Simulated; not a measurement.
# Se4Na6Au2, r2SCAN: a self-consistent calculation at fixed positions

Program: an electronic-structure code (development build), plane waves with its own PAW datasets. The cell is a known structure type with other elements put in, then strained and with its atoms displaced. It was generated, and needn't be a real material.

## Input

Lengths are in Å, energies in eV and positions fractional. Keys for the starting density, mixing and convergence are left out.

```yaml
crystal:
  lattice:
    - [3.919208, 2.16844, 5.772743]
    - [-3.922695, 2.110942, 5.797903]
    - [-0.051538, -4.706359, 5.954396]
  atoms:
    - { symbol: Se, position: [0.119723, 0.163175, 0.099658] }
    - { symbol: Se, position: [0.340827, 0.340372, 0.380164] }
    - { symbol: Se, position: [0.843654, 0.847509, 0.875648] }
    - { symbol: Se, position: [0.620136, 0.59855, 0.644818] }
    - { symbol: Na, position: [0.987208, 0.512232, 0.236793] }
    - { symbol: Na, position: [0.227763, 0.996716, 0.529657] }
    - { symbol: Na, position: [0.580891, 0.228297, 0.98659] }
    - { symbol: Na, position: [0.040552, 0.442607, 0.722423] }
    - { symbol: Na, position: [0.761252, 0.10225, 0.428918] }
    - { symbol: Na, position: [0.476282, 0.74175, 0.065001] }
    - { symbol: Au, position: [0.991159, 0.991423, 0.999895] }
    - { symbol: Au, position: [0.557055, 0.476606, 0.471736] }
kpoints:
  mp_grid: { grid: [3, 3, 3], shift: [0.0, 0.0, 0.5] }
magnetization:
  spin_polarized: false
scf:
  occupations: { method: fermi_dirac }
  lower_state_search: "off"
hamiltonian:
  pseudopotentials: { kind: paw }
  xc: r2scan
total_charge: -1
basis:
  ecutwfc: 500
```

## Result

- Free energy: -57174.4374 eV per cell, -4764.5364 eV per atom (its zero depends on the PAW datasets)
- Energy extrapolated to zero smearing: -57174.3778 eV per cell
- Valence electrons: 157
- k-points at the start of the run: 14
- Spin: not polarised

Electrons near each atom are the smooth valence density's integral over a sphere (radii in Å: Se 1.40, Na 1.40, Au 1.40). The spheres may overlap, only waves up to 11 Å⁻¹ are summed, and the values aren't ionic charges.

| Atom | Electrons |
|---|---|
| Se 1 | 15.24 |
| Se 2 | 15.16 |
| Se 3 | 15.17 |
| Se 4 | 15.43 |
| Na 5 | 8.33 |
| Na 6 | 8.31 |
| Na 7 | 8.31 |
| Na 8 | 8.30 |
| Na 9 | 8.37 |
| Na 10 | 8.29 |
| Au 11 | 18.05 |
| Au 12 | 18.19 |

Long-wave Fourier components of the smooth valence density, as its integral over the cell times exp(-iG·r), in electrons:

| h k l | d, Å | Re | Im |
|---|---|---|---|
| 0 0 1 | 6.479 | 2.38 | -4.40 |
| 1 0 0 | 6.312 | 3.80 | 8.23 |
| 0 1 0 | 6.267 | -4.09 | -12.9 |
| 1 1 1 | 5.836 | -0.90 | 4.46 |
| 0 1 1 | 5.472 | 19.0 | 9.51 |
| 1 0 1 | 5.401 | 18.6 | 3.72 |
| 1 1 0 | 5.266 | 15.7 | -6.39 |
| 1 0 -1 | 3.966 | 55.2 | 0.99 |
| 1 -1 0 | 3.921 | 55.3 | -1.50 |
| 0 1 -1 | 3.917 | 61.0 | 8.56 |
| 1 1 2 | 3.772 | -12.7 | -0.46 |
| 1 2 1 | 3.643 | -13.0 | -9.90 |
| 2 1 1 | 3.639 | -10.9 | -17.3 |
| 1 -1 -1 | 3.378 | -1.96 | 7.84 |

This state isn't known to be the ground state.
